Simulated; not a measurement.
# Sn2Mo6, a composed functional: a self-consistent calculation at fixed positions

Program: an electronic-structure code (development build), plane waves with its own PAW datasets. The cell is a known structure type with other elements put in, at an estimated volume. It was generated, and needn't be a real material.

## Input

Lengths are in Å, energies in eV and positions fractional. Keys for the starting density, mixing and convergence are left out.

```yaml
crystal:
  lattice:
    - [5.120191, 0.0, 0.0]
    - [0.0, 5.120191, 0.0]
    - [0.0, 0.0, 5.120191]
  atoms:
    - { symbol: Sn, position: [0.0, 0.0, 0.0] }
    - { symbol: Sn, position: [0.5, 0.5, 0.5] }
    - { symbol: Mo, position: [0.25, 0.0, 0.5] }
    - { symbol: Mo, position: [0.5, 0.75, 0.0] }
    - { symbol: Mo, position: [0.75, 0.0, 0.5] }
    - { symbol: Mo, position: [0.5, 0.25, 0.0] }
    - { symbol: Mo, position: [0.0, 0.5, 0.75] }
    - { symbol: Mo, position: [0.0, 0.5, 0.25] }
kpoints:
  mp_grid: { grid: [4, 4, 4], shift: [0.0, 0.0, 0.0] }
magnetization:
  spin_polarized: false
scf:
  occupations: { method: fermi_dirac, width: 0.0262 }
  lower_state_search: "off"
hamiltonian:
  pseudopotentials: { kind: paw }
  xc:
    exchange: { pbe: { weight: 1.0, kappa: 1.292, mu: 0.2428 } }
    correlation: pbe
basis:
  ecutwfc: 420
```

## Result

- Free energy: -41968.8906 eV per cell, -5246.1113 eV per atom (its zero depends on the PAW datasets)
- Energy extrapolated to zero smearing: -41968.8764 eV per cell
- Valence electrons: 112
- k-points at the start of the run: 10
- Spin: not polarised

Electrons near each atom are the smooth valence density's integral over a sphere (radii in Å: Sn 1.40, Mo 1.40). The spheres may overlap, only waves up to 11 Å⁻¹ are summed, and the values aren't ionic charges.

| Atom | Electrons |
|---|---|
| Sn 1 | 12.67 |
| Sn 2 | 12.67 |
| Mo 3 | 12.76 |
| Mo 4 | 12.76 |
| Mo 5 | 12.76 |
| Mo 6 | 12.76 |
| Mo 7 | 12.76 |
| Mo 8 | 12.76 |

Long-wave Fourier components of the smooth valence density, as its integral over the cell times exp(-iG·r), in electrons:

| h k l | d, Å | Re | Im |
|---|---|---|---|
| 0 1 1 | 3.620 | 0.49 | 0.00 |
| 0 1 -1 | 3.620 | 0.49 | 0.00 |
| 1 0 1 | 3.620 | 0.49 | 0.00 |
| 1 0 -1 | 3.620 | 0.49 | 0.00 |
| 1 1 0 | 3.620 | 0.49 | 0.00 |
| 1 -1 0 | 3.620 | 0.49 | 0.00 |
| 0 0 2 | 2.560 | 27.0 | 0.00 |
| 0 2 0 | 2.560 | 27.0 | 0.00 |
| 2 0 0 | 2.560 | 27.0 | 0.00 |
| 0 1 2 | 2.290 | 21.7 | 0.00 |
| 0 1 -2 | 2.290 | 21.7 | 0.00 |
| 0 2 1 | 2.290 | -21.7 | 0.00 |
| 0 2 -1 | 2.290 | -21.7 | 0.00 |
| 1 0 2 | 2.290 | -21.7 | 0.00 |

This state isn't known to be the ground state.
